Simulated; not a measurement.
# Zn3PbCs, PBE0: a self-consistent calculation at fixed positions

Program: an electronic-structure code (development build), plane waves with its own PAW datasets. The cell is a known structure type with other elements put in, at an estimated volume. It was generated, and needn't be a real material.

## Input

Lengths are in Å, energies in eV and positions fractional. Keys for the starting density, mixing and convergence are left out.

```yaml
crystal:
  lattice:
    - [5.297019, 0.0, 0.0]
    - [0.0, 5.297019, 0.0]
    - [0.0, 0.0, 5.297019]
  atoms:
    - { symbol: Zn, position: [0.0, 0.5, 0.5] }
    - { symbol: Zn, position: [0.5, 0.0, 0.5] }
    - { symbol: Zn, position: [0.5, 0.5, 0.0] }
    - { symbol: Pb, position: [0.5, 0.5, 0.5] }
    - { symbol: Cs, position: [0.0, 0.0, 0.0] }
kpoints:
  mp_grid: { grid: [2, 2, 2], shift: [0, 0, 0] }
magnetization:
  spin_polarized: false
scf:
  occupations: { method: fermi_dirac }
hamiltonian:
  pseudopotentials: { kind: paw }
  xc: pbe0
basis:
  ecutwfc: 420
```

## Result

The hybrid ran on the mesh above. Its free energy and density were then corrected to a 4×4×4 mesh, by adding the change that a PBE run showed between the two meshes.

- Free energy: -27536.4286 eV per cell, -5507.2857 eV per atom (its zero depends on the PAW datasets)
- Valence electrons: 59
- k-points at the start of the run: 4
- Spin: not polarised

Electrons near each atom are the smooth valence density's integral over a sphere (radii in Å: Zn 1.40, Pb 1.40, Cs 1.40). The spheres may overlap, only waves up to 11 Å⁻¹ are summed, and the values aren't ionic charges.

| Atom | Electrons |
|---|---|
| Zn 1 | 11.13 |
| Zn 2 | 11.13 |
| Zn 3 | 11.13 |
| Pb 4 | 12.33 |
| Cs 5 | 6.76 |

Long-wave Fourier components of the smooth valence density, as its integral over the cell times exp(-iG·r), in electrons:

| h k l | d, Å | Re | Im |
|---|---|---|---|
| 0 0 1 | 5.297 | -15.7 | 0.00 |
| 0 1 0 | 5.297 | -15.7 | 0.00 |
| 1 0 0 | 5.297 | -15.7 | 0.00 |
| 0 1 1 | 3.746 | 4.06 | 0.00 |
| 0 1 -1 | 3.746 | 4.06 | 0.00 |
| 1 0 1 | 3.746 | 4.06 | 0.00 |
| 1 0 -1 | 3.746 | 4.06 | 0.00 |
| 1 1 0 | 3.746 | 4.06 | 0.00 |
| 1 -1 0 | 3.746 | 4.06 | 0.00 |
| 1 1 1 | 3.058 | 21.0 | 0.00 |
| 1 1 -1 | 3.058 | 21.0 | 0.00 |
| 1 -1 1 | 3.058 | 21.0 | 0.00 |
| 1 -1 -1 | 3.058 | 21.0 | 0.00 |
| 0 0 2 | 2.648 | 32.2 | 0.00 |

This state isn't known to be the ground state.
